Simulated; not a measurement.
# K2Si4, a composed functional: a self-consistent calculation at fixed positions

Program: an electronic-structure code (development build), plane waves with its own PAW datasets. The cell is a known structure type with other elements put in, at an estimated volume. It was generated, and needn't be a real material.

## Input

Lengths are in Å, energies in eV and positions fractional. Keys for the starting density, mixing and convergence are left out.

```yaml
crystal:
  lattice:
    - [0.0, 4.15457, 0.0]
    - [4.15457, 0.0, 0.0]
    - [2.077285, 2.077285, -7.19161]
  atoms:
    - { symbol: K, position: [0.0, 0.0, 0.0] }
    - { symbol: K, position: [0.75, 0.25, 0.5] }
    - { symbol: Si, position: [0.417, 0.417, 0.166] }
    - { symbol: Si, position: [0.167, 0.667, 0.666] }
    - { symbol: Si, position: [0.333, 0.833, 0.334] }
    - { symbol: Si, position: [0.583, 0.583, 0.834] }
kpoints:
  mp_grid: { grid: [5, 5, 3], shift: [0.5, 0.5, 0.0] }
magnetization:
  spin_polarized: false
scf:
  occupations: { method: fermi_dirac }
  lower_state_search: "off"
hamiltonian:
  pseudopotentials: { kind: paw }
  xc: { exchange: rpw86, correlation: lyp }
basis:
  ecutwfc: 420
```

## Result

- Free energy: -5705.7764 eV per cell, -950.9627 eV per atom (its zero depends on the PAW datasets)
- Energy extrapolated to zero smearing: -5705.7328 eV per cell
- Valence electrons: 34
- k-points at the start of the run: 24
- Spin: not polarised

Electrons near each atom are the smooth valence density's integral over a sphere (radii in Å: K 1.40, Si 1.40). The spheres may overlap, only waves up to 11 Å⁻¹ are summed, and the values aren't ionic charges.

| Atom | Electrons |
|---|---|
| K 1 | 8.02 |
| K 2 | 8.02 |
| Si 3 | 3.44 |
| Si 4 | 3.44 |
| Si 5 | 3.44 |
| Si 6 | 3.44 |

Long-wave Fourier components of the smooth valence density, as its integral over the cell times exp(-iG·r), in electrons:

| h k l | d, Å | Re | Im |
|---|---|---|---|
| 0 1 0 | 3.991 | 2.86 | -2.86 |
| 0 1 1 | 3.991 | 2.86 | 2.86 |
| 1 0 0 | 3.991 | 2.86 | 2.86 |
| 1 0 1 | 3.991 | 2.86 | -2.86 |
| 0 0 2 | 3.596 | 8.25 | 0.00 |
| 0 1 2 | 3.140 | 5.13 | -5.13 |
| 0 1 -1 | 3.140 | 5.13 | 5.13 |
| 1 0 2 | 3.140 | 5.13 | 5.13 |
| 1 0 -1 | 3.140 | 5.13 | -5.13 |
| 1 1 0 | 2.720 | 10.9 | 0.00 |
| 1 1 2 | 2.720 | 10.9 | 0.00 |
| 1 -1 1 | 2.720 | 10.9 | 0.00 |
| 1 -1 -1 | 2.720 | 10.9 | 0.00 |
| 0 1 3 | 2.365 | 4.66 | 4.66 |

This state isn't known to be the ground state.
